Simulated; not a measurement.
# Ni2H, PBE: a self-consistent calculation at fixed positions

Program: an electronic-structure code (development build), plane waves with its own PAW datasets. The cell is strained, with displaced atoms. It was generated, and needn't be a real material.

## Input

Lengths are in Å, energies in eV and positions fractional. Keys for the starting density, mixing and convergence are left out.

```yaml
crystal:
  lattice:
    - [2.672825, 0.002659, -0.002678]
    - [-1.33411, 2.31297, 0.00146]
    - [-0.004359, 0.000227, 4.352464]
  atoms:
    - { symbol: Ni, position: [0.693029, 0.374892, 0.800213] }
    - { symbol: Ni, position: [0.336692, 0.608892, 0.247873] }
    - { symbol: H, position: [0.965427, 0.982877, 0.030224] }
kpoints:
  mp_grid: { grid: [8, 8, 4], shift: [0.0, 0.5, 0.5] }
magnetization:
  spin_polarized: false
scf:
  occupations: { method: gaussian, width: 0.0278 }
  lower_state_search: "off"
hamiltonian:
  pseudopotentials: { kind: paw }
  xc: pbe
basis:
  ecutwfc: 420
```

## Result

- Free energy: -11694.8447 eV per cell, -3898.2816 eV per atom (its zero depends on the PAW datasets)
- Energy extrapolated to zero smearing: -11694.8436 eV per cell
- Valence electrons: 37
- k-points at the start of the run: 128
- Spin: not polarised

Electrons near each atom are the smooth valence density's integral over a sphere (radii in Å: Ni 1.38, H 0.66). The spheres may overlap, only waves up to 11 Å⁻¹ are summed, and the values aren't ionic charges.

| Atom | Electrons |
|---|---|
| Ni 1 | 17.74 |
| Ni 2 | 17.77 |
| H 3 | 0.72 |

Long-wave Fourier components of the smooth valence density, as its integral over the cell times exp(-iG·r), in electrons:

| h k l | d, Å | Re | Im |
|---|---|---|---|
| 0 0 1 | 4.353 | 5.81 | -0.92 |
| 1 0 0 | 2.317 | -9.68 | 1.07 |
| 0 1 0 | 2.314 | -16.9 | -0.83 |
| 1 -1 0 | 2.313 | -5.98 | 1.00 |
| 0 0 2 | 2.176 | -19.8 | 6.12 |
| 1 0 -1 | 2.046 | 17.7 | 1.17 |
| 1 -1 -1 | 2.044 | -20.8 | -0.01 |
| 1 0 1 | 2.044 | -19.4 | 4.98 |
| 0 1 1 | 2.043 | 11.8 | -1.18 |
| 0 1 -1 | 2.043 | -16.0 | -3.23 |
| 1 -1 1 | 2.041 | 18.7 | -5.61 |
| 1 0 -2 | 1.587 | 11.8 | 2.60 |
| 1 -1 -2 | 1.586 | -0.53 | 0.00 |
| 0 1 2 | 1.585 | 15.2 | -3.90 |

This state isn't known to be the ground state.
